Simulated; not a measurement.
# Te, a composed functional: a self-consistent calculation at fixed positions

Program: an electronic-structure code (development build), plane waves with its own PAW datasets. The system is an isolated atom, molecule or cluster in a periodic box.

## Input

Lengths are in Å, energies in eV and positions fractional. Keys for the starting density, mixing and convergence are left out.

```yaml
crystal:
  lattice:
    - [10.739364, 0.0, 0.0]
    - [0.0, 9.991054, 0.0]
    - [0.0, 0.0, 8.347462]
  atoms:
    - { symbol: Te, position: [0.598225, 0.443909, 0.351748] }
kpoints:
  mp_grid: { grid: [1, 1, 1], shift: [0.0, 0.0, 0.0] }
magnetization:
  spin_polarized: false
scf:
  occupations: { method: methfessel_paxton, width: 0.0436 }
  lower_state_search: "off"
hamiltonian:
  pseudopotentials: { kind: paw }
  xc: { exchange: rpbe, correlation: none }
basis:
  ecutwfc: 420
```

## Result

- Free energy: -6910.6911 eV per cell, -6910.6911 eV per atom (its zero depends on the PAW datasets)
- Energy extrapolated to zero smearing: -6910.6829 eV per cell
- Valence electrons: 16
- k-points at the start of the run: 1
- Spin: not polarised

Electrons near each atom are the smooth valence density's integral over a sphere (radii in Å: Te 1.40). The spheres may overlap, only waves up to 11 Å⁻¹ are summed, and the values aren't ionic charges.

| Atom | Electrons |
|---|---|
| Te 1 | 13.75 |

Long-wave Fourier components of the smooth valence density, as its integral over the cell times exp(-iG·r), in electrons:

| h k l | d, Å | Re | Im |
|---|---|---|---|
| 1 0 0 | 10.739 | -12.4 | 8.77 |
| 0 1 0 | 9.991 | -14.1 | -5.19 |
| 0 0 1 | 8.348 | -8.74 | -11.8 |
| 1 1 0 | 7.315 | 13.8 | -3.74 |
| 1 -1 0 | 7.315 | 8.08 | -11.8 |
| 1 0 1 | 6.591 | 13.3 | 4.31 |
| 1 0 -1 | 6.591 | 0.31 | -13.9 |
| 0 1 1 | 6.406 | 3.91 | 13.3 |
| 0 1 -1 | 6.406 | 11.6 | -7.57 |
| 1 1 1 | 5.502 | -10.4 | -8.16 |
| 1 1 -1 | 5.502 | -4.83 | 12.3 |
| 1 -1 1 | 5.502 | -13.2 | 0.50 |
| 1 -1 -1 | 5.502 | 4.28 | 12.5 |
| 2 0 0 | 5.370 | 4.32 | -12.3 |

This state isn't known to be the ground state.
